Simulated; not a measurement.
# Dy2P2O8H4, r2SCAN: a self-consistent calculation at fixed positions

Program: an electronic-structure code (development build), plane waves with its own PAW datasets. The cell is a known structure type with other elements put in, then strained and with its atoms displaced. It was generated, and needn't be a real material.

## Input

Lengths are in Å, energies in eV and positions fractional. Keys for the starting density, mixing and convergence are left out.

```yaml
crystal:
  lattice:
    - [-3.754968, 3.768672, 3.427312]
    - [3.769349, -3.723648, 3.394647]
    - [3.753878, 3.722558, -3.379316]
  atoms:
    - { symbol: Dy, position: [0.492754, 0.494816, 0.989534] }
    - { symbol: Dy, position: [0.261109, 0.756187, 0.48514] }
    - { symbol: P, position: [0.018143, 0.998994, 0.018347] }
    - { symbol: P, position: [0.776733, 0.271237, 0.504232] }
    - { symbol: O, position: [0.224293, 0.303527, 0.223091] }
    - { symbol: O, position: [0.706248, 0.931841, 0.925272] }
    - { symbol: O, position: [0.057853, 0.981101, 0.769603] }
    - { symbol: O, position: [0.987776, 0.788804, 0.062623] }
    - { symbol: O, position: [0.525934, 0.248952, 0.550255] }
    - { symbol: O, position: [0.025144, 0.46936, 0.726484] }
    - { symbol: O, position: [0.679541, 0.966335, 0.430917] }
    - { symbol: O, position: [0.758593, 0.310706, 0.280526] }
    - { symbol: H, position: [0.4001, 0.271607, 0.398166] }
    - { symbol: H, position: [0.709023, 0.116404, 0.100824] }
    - { symbol: H, position: [0.875883, 0.981929, 0.610576] }
    - { symbol: H, position: [0.022385, 0.613617, 0.88446] }
kpoints:
  mp_grid: { grid: [4, 4, 4], shift: [0.5, 0.0, 0.0] }
magnetization:
  spin_polarized: false
scf:
  occupations: { method: fermi_dirac, width: 0.0905 }
  lower_state_search: standard
hamiltonian:
  pseudopotentials: { kind: paw }
  xc: r2scan
basis:
  ecutwfc: 500
```

## Result

- Free energy: -27360.7039 eV per cell, -1710.0440 eV per atom (its zero depends on the PAW datasets)
- Energy extrapolated to zero smearing: -27360.3358 eV per cell
- Valence electrons: 102
- k-points at the start of the run: 32
- Spin: not polarised

Electrons near each atom are the smooth valence density's integral over a sphere (radii in Å: Dy 1.40, P 1.39, O 0.95, H 0.66). The spheres may overlap, only waves up to 11 Å⁻¹ are summed, and the values aren't ionic charges.

| Atom | Electrons |
|---|---|
| Dy 1 | 17.83 |
| Dy 2 | 17.83 |
| P 3 | 9.29 |
| P 4 | 9.79 |
| O 5 | 5.85 |
| O 6 | 5.79 |
| O 7 | 5.85 |
| O 8 | 6.11 |
| O 9 | 5.91 |
| O 10 | 6.09 |
| O 11 | 5.85 |
| O 12 | 6.03 |
| H 13 | 0.76 |
| H 14 | 0.66 |
| H 15 | 0.63 |
| H 16 | 0.71 |

Long-wave Fourier components of the smooth valence density, as its integral over the cell times exp(-iG·r), in electrons:

| h k l | d, Å | Re | Im |
|---|---|---|---|
| 1 -1 0 | 5.309 | -0.35 | 0.85 |
| 0 0 1 | 5.307 | -0.44 | -0.84 |
| 1 0 0 | 5.077 | -5.66 | -5.02 |
| 0 1 0 | 5.064 | -4.42 | 4.82 |
| 1 0 -1 | 5.043 | -2.01 | 4.57 |
| 0 1 -1 | 5.011 | -5.71 | -3.62 |
| 1 -1 -1 | 3.762 | 38.1 | -2.14 |
| 1 -1 1 | 3.745 | 39.7 | 2.08 |
| 1 1 -1 | 3.411 | -0.67 | 3.55 |
| 0 1 1 | 3.026 | -14.8 | -0.24 |
| 1 0 1 | 3.025 | -0.76 | 13.6 |
| 2 -1 0 | 3.021 | -13.2 | -2.26 |
| 2 -1 -1 | 3.018 | -2.25 | -13.0 |
| 1 -2 0 | 3.013 | -0.74 | 12.3 |

This state isn't known to be the ground state.
